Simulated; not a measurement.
# Mg6Ir2, a composed functional: a self-consistent calculation at fixed positions

Program: an electronic-structure code (development build), plane waves with its own PAW datasets. The cell is strained, with displaced atoms. It was generated, and needn't be a real material.

## Input

Lengths are in Å, energies in eV and positions fractional. Keys for the starting density, mixing and convergence are left out.

```yaml
crystal:
  lattice:
    - [4.633971, -0.051887, -0.035659]
    - [-2.361921, 3.962255, 0.020979]
    - [-0.064506, 0.00658, 8.350907]
  atoms:
    - { symbol: Mg, position: [0.362408, 0.691865, 0.552657] }
    - { symbol: Mg, position: [0.68682, 0.311545, 0.076272] }
    - { symbol: Mg, position: [0.268365, 0.619203, 0.902559] }
    - { symbol: Mg, position: [0.730137, 0.367892, 0.418669] }
    - { symbol: Mg, position: [0.020483, 0.993482, 0.246604] }
    - { symbol: Mg, position: [0.967083, 0.901085, 0.746391] }
    - { symbol: Ir, position: [0.301632, 0.61831, 0.251331] }
    - { symbol: Ir, position: [0.674348, 0.275955, 0.732985] }
kpoints:
  mp_grid: { grid: [5, 5, 2], shift: [0.0, 0.0, 0.5] }
magnetization:
  spin_polarized: false
scf:
  occupations: { method: fermi_dirac }
  lower_state_search: "off"
hamiltonian:
  pseudopotentials: { kind: paw }
  xc: { exchange: { rpbe: 0.37, b88: 0.63 }, correlation: pbe }
basis:
  ecutwfc: 420
```

## Result

- Free energy: -35489.5022 eV per cell, -4436.1878 eV per atom (its zero depends on the PAW datasets)
- Energy extrapolated to zero smearing: -35489.4283 eV per cell
- Valence electrons: 94
- k-points at the start of the run: 25
- Spin: not polarised

Electrons near each atom are the smooth valence density's integral over a sphere (radii in Å: Mg 1.40, Ir 1.40). The spheres may overlap, only waves up to 11 Å⁻¹ are summed, and the values aren't ionic charges.

| Atom | Electrons |
|---|---|
| Mg 1 | 9.15 |
| Mg 2 | 8.99 |
| Mg 3 | 9.04 |
| Mg 4 | 9.14 |
| Mg 5 | 9.21 |
| Mg 6 | 9.22 |
| Ir 7 | 16.03 |
| Ir 8 | 16.00 |

Long-wave Fourier components of the smooth valence density, as its integral over the cell times exp(-iG·r), in electrons:

| h k l | d, Å | Re | Im |
|---|---|---|---|
| 0 0 1 | 8.350 | -2.92 | -0.56 |
| 0 0 2 | 4.175 | -23.7 | -0.29 |
| 1 -1 0 | 4.032 | -19.6 | 1.20 |
| 1 0 0 | 3.954 | -4.10 | 1.14 |
| 0 1 0 | 3.936 | -13.9 | 0.65 |
| 1 -1 -1 | 3.651 | -8.15 | 3.71 |
| 1 -1 1 | 3.611 | 8.72 | -4.35 |
| 1 0 -1 | 3.591 | 13.6 | -0.12 |
| 0 1 1 | 3.562 | 4.05 | 2.25 |
| 0 1 -1 | 3.558 | -3.53 | -7.82 |
| 1 0 1 | 3.556 | -7.90 | -4.12 |
| 1 -1 -2 | 2.921 | -8.45 | 2.64 |
| 1 0 -2 | 2.889 | -17.0 | -2.78 |
| 1 -1 2 | 2.880 | -13.6 | 1.29 |

This state isn't known to be the ground state.
